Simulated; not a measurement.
# WCu2S4, r2SCAN +U: a self-consistent calculation at fixed positions

Program: an electronic-structure code (development build), plane waves with its own PAW datasets. The cell matches entry 7117863 of the Crystallography Open Database, at 1.008 times its volume per atom.

## Input

Lengths are in Å, energies in eV and positions fractional. Keys for the starting density, mixing and convergence are left out.

```yaml
crystal:
  lattice:
    - [-2.72966895, 2.72966895, 5.04827411]
    - [2.72966895, -2.72966895, 5.04827411]
    - [2.72966895, 2.72966895, -5.04827411]
  atoms:
    - { symbol: W, position: [0.0, 0.0, 0.0] }
    - { symbol: Cu, position: [0.0, 0.5, 0.5] }
    - { symbol: Cu, position: [0.5, 0.0, 0.5] }
    - { symbol: S, position: [0.357, 0.357, 0.4762] }
    - { symbol: S, position: [0.643, 0.1192, 0.0] }
    - { symbol: S, position: [0.8808, 0.8808, 0.5238] }
    - { symbol: S, position: [0.1192, 0.643, 0.0] }
kpoints:
  mp_grid: { grid: [4, 4, 5], shift: [0.0, 0.0, 0.5] }
magnetization:
  spin_polarized: true
scf:
  occupations: { method: fermi_dirac }
hamiltonian:
  pseudopotentials: { kind: paw }
  xc: r2scan
  hubbard:
    projectors: all-electron-ortho-atomic
    sites:
      - { species: Cu, l: d, u_eff: 6.43 }
      - { species: W, l: d, u_eff: 2.65 }
basis:
  ecutwfc: 500
```

## Result

- Free energy: -27281.8942 eV per cell, -3897.4135 eV per atom (its zero depends on the PAW datasets)
- Energy extrapolated to zero smearing: -27281.8941 eV per cell
- Valence electrons: 76
- k-points at the start of the run: 27
- Spin: collinear, with every site's spin moment under 0.01 μB

Electrons near each atom are the smooth valence density's integral over a sphere (radii in Å: W 1.40, Cu 1.40, S 1.32). The spheres may overlap, only waves up to 11 Å⁻¹ are summed, and the values aren't ionic charges.

| Atom | Electrons |
|---|---|
| W 1 | 13.02 |
| Cu 2 | 19.02 |
| Cu 3 | 19.02 |
| S 4 | 5.55 |
| S 5 | 5.55 |
| S 6 | 5.55 |
| S 7 | 5.55 |

Long-wave Fourier components of the smooth valence density, as its integral over the cell times exp(-iG·r), in electrons:

| h k l | d, Å | Re | Im |
|---|---|---|---|
| 1 1 -1 | 5.048 | 46.3 | 0.00 |
| 0 1 0 | 4.802 | 11.4 | 0.00 |
| 0 1 -1 | 4.802 | 11.4 | 0.00 |
| 1 0 0 | 4.802 | 11.4 | 0.00 |
| 1 0 -1 | 4.802 | 11.4 | 0.00 |
| 0 0 1 | 3.860 | -22.8 | 0.00 |
| 1 -1 0 | 3.860 | -22.8 | 0.00 |
| 0 2 -1 | 3.067 | -22.1 | -10.7 |
| 1 1 0 | 3.067 | -22.1 | 10.7 |
| 1 1 -2 | 3.067 | -22.1 | 10.7 |
| 2 0 -1 | 3.067 | -22.1 | -10.7 |
| 1 2 -2 | 2.865 | 6.38 | 0.00 |
| 1 2 -1 | 2.865 | 6.38 | 0.00 |
| 2 1 -2 | 2.865 | 6.38 | 0.00 |

This state isn't known to be the ground state.
